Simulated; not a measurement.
# Al4C3Ge2Lu2Au2, PBEsol: a self-consistent calculation at fixed positions

Program: an electronic-structure code (development build), plane waves with its own PAW datasets. The cell is a stack of two films. It was generated, and needn't be a real material.

## Input

Lengths are in Å, energies in eV and positions fractional. Keys for the starting density, mixing and convergence are left out.

```yaml
crystal:
  lattice:
    - [8.149647, 0.026902, 0.08799]
    - [-0.877843, -3.823469, 0.004585]
    - [0.071926, -0.025699, 6.992131]
  atoms:
    - { symbol: Al, position: [0.287288, 0.058664, 0.239705] }
    - { symbol: Al, position: [0.032222, 0.409047, 0.14401] }
    - { symbol: C, position: [0.008929, 0.881981, 0.265975] }
    - { symbol: C, position: [0.285039, 0.51707, 0.116449] }
    - { symbol: Al, position: [0.783502, 0.76832, 0.292009] }
    - { symbol: Al, position: [0.501379, 0.610811, 0.074494] }
    - { symbol: C, position: [0.66246, 0.214538, 0.191944] }
    - { symbol: Ge, position: [0.543283, 0.793373, 0.818133] }
    - { symbol: Ge, position: [0.066119, 0.047406, 0.917925] }
    - { symbol: Lu, position: [0.850997, 0.438976, 0.85316] }
    - { symbol: Lu, position: [0.228382, 0.615293, 0.567317] }
    - { symbol: Au, position: [0.988753, 0.006378, 0.512072] }
    - { symbol: Au, position: [0.525885, 0.27666, 0.605346] }
kpoints:
  mp_grid: { grid: [3, 5, 3], shift: [0.0, 0.0, 0.5] }
magnetization:
  spin_polarized: false
scf:
  occupations: { method: fermi_dirac }
  lower_state_search: "off"
hamiltonian:
  pseudopotentials: { kind: paw }
  xc: pbesol
basis:
  ecutwfc: 420
```

## Result

- Free energy: -66572.4431 eV per cell, -5120.9572 eV per atom (its zero depends on the PAW datasets)
- Energy extrapolated to zero smearing: -66572.3505 eV per cell
- Valence electrons: 140
- k-points at the start of the run: 23
- Spin: not polarised

Electrons near each atom are the smooth valence density's integral over a sphere (radii in Å: Al 1.40, C 1.06, Ge 1.40, Lu 1.40, Au 1.40). The spheres may overlap, only waves up to 11 Å⁻¹ are summed, and the values aren't ionic charges.

| Atom | Electrons |
|---|---|
| Al 1 | 2.38 |
| Al 2 | 2.91 |
| C 3 | 4.29 |
| C 4 | 3.92 |
| Al 5 | 2.73 |
| Al 6 | 3.29 |
| C 7 | 3.37 |
| Ge 8 | 13.42 |
| Ge 9 | 13.24 |
| Lu 10 | 23.07 |
| Lu 11 | 22.88 |
| Au 12 | 18.46 |
| Au 13 | 17.89 |

Long-wave Fourier components of the smooth valence density, as its integral over the cell times exp(-iG·r), in electrons:

| h k l | d, Å | Re | Im |
|---|---|---|---|
| 1 0 0 | 7.936 | 17.4 | -3.11 |
| 0 0 1 | 6.991 | -14.6 | 41.1 |
| 1 0 1 | 5.304 | -3.03 | 17.7 |
| 1 0 -1 | 5.189 | 11.8 | 25.6 |
| 2 0 0 | 3.968 | 18.9 | -4.05 |
| 0 1 0 | 3.821 | -8.28 | -1.22 |
| 1 -1 0 | 3.796 | -5.60 | 0.00 |
| 0 0 2 | 3.495 | 16.5 | 1.03 |
| 2 0 1 | 3.484 | -3.21 | 16.8 |
| 2 0 -1 | 3.418 | 1.28 | -1.58 |
| 0 1 1 | 3.363 | -1.42 | -16.8 |
| 0 1 -1 | 3.342 | -2.79 | 8.70 |
| 1 -1 1 | 3.340 | -0.80 | -14.2 |
| 1 -1 -1 | 3.331 | -2.07 | 10.4 |

This state isn't known to be the ground state.
